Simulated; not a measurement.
# Gd2, PBE: a self-consistent calculation at fixed positions

Program: an electronic-structure code (development build), plane waves with its own PAW datasets. The cell matches entry 9008499 of the Crystallography Open Database, at 1.004 times its volume per atom.

## Input

Lengths are in Å, energies in eV and positions fractional. Keys for the starting density, mixing and convergence are left out.

```yaml
crystal:
  lattice:
    - [3.6402341, 0.0, 0.0]
    - [-1.82011705, 3.15253684, 0.0]
    - [0.0, 0.0, 5.78933381]
  atoms:
    - { symbol: Gd, position: [0.33333, 0.66667, 0.25], spin: 7.0 }
    - { symbol: Gd, position: [0.66666, 0.33333, 0.75], spin: -7.0 }
kpoints:
  mp_grid: { grid: [6, 6, 3], shift: [0.0, 0.0, 0.0] }
magnetization:
  spin_polarized: true
scf:
  occupations: { method: fermi_dirac }
hamiltonian:
  pseudopotentials: { kind: paw }
  xc: pbe
basis:
  ecutwfc: 420
```

## Result

- Free energy: -18664.5278 eV per cell, -9332.2639 eV per atom (its zero depends on the PAW datasets)
- Energy extrapolated to zero smearing: -18664.4657 eV per cell
- Valence electrons: 36
- k-points at the start of the run: 14
- Spin: collinear
- Total spin moment of the cell: about 0.0 μB

Electrons near each atom are the smooth valence density's integral over a sphere (radii in Å: Gd 1.40). The spheres may overlap, only waves up to 11 Å⁻¹ are summed, and the values aren't ionic charges. The spin moments are the program's own, from other spheres that don't overlap.

| Atom | Electrons | Spin moment, μB |
|---|---|---|
| Gd 1 | 15.73 | 7.23 |
| Gd 2 | 15.73 | -7.23 |

Long-wave Fourier components of the smooth valence density, as its integral over the cell times exp(-iG·r), in electrons:

| h k l | d, Å | Re | Im |
|---|---|---|---|
| 1 0 0 | 3.152 | -10.8 | 0.00 |
| 1 -1 0 | 3.152 | -10.8 | 0.00 |
| 0 1 0 | 3.152 | -10.8 | 0.00 |
| 0 0 2 | 2.895 | -20.0 | 0.00 |
| 1 0 1 | 2.769 | -16.7 | 0.00 |
| 1 0 -1 | 2.769 | 16.7 | 0.00 |
| 1 -1 1 | 2.769 | 16.7 | 0.00 |
| 1 -1 -1 | 2.769 | -16.7 | 0.00 |
| 0 1 1 | 2.769 | 16.7 | 0.00 |
| 0 1 -1 | 2.769 | -16.7 | 0.00 |
| 0 1 2 | 2.132 | 7.26 | 0.00 |
| 0 1 -2 | 2.132 | 7.26 | 0.00 |
| 1 0 2 | 2.132 | 7.26 | 0.00 |
| 1 0 -2 | 2.132 | 7.26 | 0.00 |

This state isn't known to be the ground state.
